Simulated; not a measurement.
# NiKNa2O2, PBE with spin-orbit coupling: a self-consistent calculation at fixed positions

Program: an electronic-structure code (development build), plane waves with its own PAW datasets. The cell is a known structure type with other elements put in, at an estimated volume. It was generated, and needn't be a real material.

## Input

Lengths are in Å, energies in eV and positions fractional. Keys for the starting density, mixing and convergence are left out.

```yaml
crystal:
  lattice:
    - [0.0, 4.314477, 0.0]
    - [4.314477, 0.0, 0.0]
    - [2.157239, 2.157239, -5.42974]
  atoms:
    - { symbol: Ni, position: [0.0, 0.0, 0.0], spin: 2, spin_axis: [0.42998, -0.39824, 0.81026] }
    - { symbol: K, position: [0.581, 0.581, 0.838] }
    - { symbol: Na, position: [0.266, 0.766, 0.468] }
    - { symbol: Na, position: [0.766, 0.266, 0.468] }
    - { symbol: O, position: [0.833, 0.833, 0.334] }
    - { symbol: O, position: [0.159, 0.159, 0.682] }
kpoints:
  mp_grid: { grid: [5, 5, 4], shift: [0.5, 0.5, 0.0] }
magnetization:
  noncollinear: true
  spin_orbit: true
scf:
  occupations: { method: fermi_dirac }
hamiltonian:
  pseudopotentials: { kind: paw_fr }
  xc: pbe
basis:
  ecutwfc: 420
```

## Result

- Free energy: -11486.8826 eV per cell, -1914.4804 eV per atom (its zero depends on the PAW datasets)
- Energy extrapolated to zero smearing: -11486.8215 eV per cell
- Valence electrons: 57
- k-points at the start of the run: 100
- Spin: spinor wavefunctions
- Total spin moment of the cell: about (0.0, 0.0, 1.0) μB

Electrons near each atom are the smooth valence density's integral over a sphere (radii in Å: Ni 1.38, K 1.40, Na 1.40, O 0.95). The spheres may overlap, only waves up to 11 Å⁻¹ are summed, and the values aren't ionic charges. The spin moments are the program's own, under a smooth weight round each atom that overlaps its neighbours', so an atom can show some of a neighbour's spin and they needn't add up to the total.

| Atom | Electrons | Spin moment (x, y, z), μB |
|---|---|---|
| Ni 1 | 18.32 | 0.00, 0.00, 0.78 |
| K 2 | 7.90 | 0.00, 0.00, -0.01 |
| Na 3 | 8.46 | 0.00, 0.00, 0.01 |
| Na 4 | 8.46 | 0.00, 0.00, 0.01 |
| O 5 | 5.65 | 0.00, 0.00, 0.17 |
| O 6 | 5.66 | 0.00, 0.00, 0.21 |

Long-wave Fourier components of the smooth valence density, as its integral over the cell times exp(-iG·r), in electrons:

| h k l | d, Å | Re | Im |
|---|---|---|---|
| 0 0 1 | 5.430 | -0.65 | 3.22 |
| 0 1 1 | 4.010 | 15.2 | -3.22 |
| 1 0 1 | 4.010 | 15.2 | -3.22 |
| 0 1 0 | 4.010 | 15.2 | 3.22 |
| 1 0 0 | 4.010 | 15.2 | 3.22 |
| 1 -1 0 | 3.051 | 14.4 | 0.00 |
| 1 1 1 | 3.051 | 14.4 | 0.00 |
| 0 1 2 | 2.773 | 4.27 | -4.04 |
| 1 0 2 | 2.773 | 4.27 | -4.04 |
| 0 1 -1 | 2.773 | 4.27 | 4.04 |
| 1 0 -1 | 2.773 | 4.27 | 4.04 |
| 0 0 2 | 2.715 | 18.0 | 9.64 |
| 1 1 2 | 2.660 | 23.6 | 6.55 |
| 1 -1 1 | 2.660 | 23.6 | 6.55 |

This state isn't known to be the ground state.
